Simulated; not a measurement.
# Rh4Pr2, PBEsol: a self-consistent calculation at fixed positions

Program: an electronic-structure code (development build), plane waves with its own PAW datasets. The cell is a known structure type with other elements put in, at an estimated volume. It was generated, and needn't be a real material.

## Input

Lengths are in Å, energies in eV and positions fractional. Keys for the starting density, mixing and convergence are left out.

```yaml
crystal:
  lattice:
    - [0.0, 3.821719, 3.821719]
    - [3.821719, 0.0, 3.821719]
    - [3.821719, 3.821719, 0.0]
  atoms:
    - { symbol: Rh, position: [0.625, 0.625, 0.625] }
    - { symbol: Rh, position: [0.125, 0.625, 0.625] }
    - { symbol: Rh, position: [0.625, 0.625, 0.125] }
    - { symbol: Rh, position: [0.625, 0.125, 0.625] }
    - { symbol: Pr, position: [0.0, 0.0, 0.0] }
    - { symbol: Pr, position: [0.25, 0.25, 0.25] }
kpoints:
  mp_grid: { grid: [4, 4, 4], shift: [0.0, 0.0, 0.0] }
magnetization:
  spin_polarized: false
scf:
  occupations: { method: cold, width: 0.2845 }
  lower_state_search: "off"
hamiltonian:
  pseudopotentials: { kind: paw }
  xc: pbesol
basis:
  ecutwfc: 420
```

## Result

- Free energy: -39041.0272 eV per cell, -6506.8379 eV per atom (its zero depends on the PAW datasets)
- Energy extrapolated to zero smearing: -39040.9256 eV per cell
- Valence electrons: 94
- k-points at the start of the run: 8
- Spin: not polarised

Electrons near each atom are the smooth valence density's integral over a sphere (radii in Å: Rh 1.40, Pr 1.40). The spheres may overlap, only waves up to 11 Å⁻¹ are summed, and the values aren't ionic charges.

| Atom | Electrons |
|---|---|
| Rh 1 | 16.30 |
| Rh 2 | 16.30 |
| Rh 3 | 16.30 |
| Rh 4 | 16.30 |
| Pr 5 | 10.50 |
| Pr 6 | 10.50 |

Long-wave Fourier components of the smooth valence density, as its integral over the cell times exp(-iG·r), in electrons:

| h k l | d, Å | Re | Im |
|---|---|---|---|
| 0 0 1 | 4.413 | -10.7 | 10.7 |
| 0 1 0 | 4.413 | -10.7 | 10.7 |
| 1 0 0 | 4.413 | -10.7 | 10.7 |
| 1 1 1 | 4.413 | -10.7 | -10.7 |
| 0 1 -1 | 2.702 | 9.32 | 0.00 |
| 1 0 -1 | 2.702 | 9.32 | 0.00 |
| 1 1 2 | 2.702 | 9.32 | 0.00 |
| 1 2 1 | 2.702 | 9.32 | 0.00 |
| 1 -1 0 | 2.702 | 9.32 | 0.00 |
| 2 1 1 | 2.702 | 9.32 | 0.00 |
| 0 1 2 | 2.305 | 14.9 | 14.9 |
| 0 2 1 | 2.305 | 14.9 | 14.9 |
| 1 0 2 | 2.305 | 14.9 | 14.9 |
| 1 1 -1 | 2.305 | 14.9 | -14.9 |

This state isn't known to be the ground state.
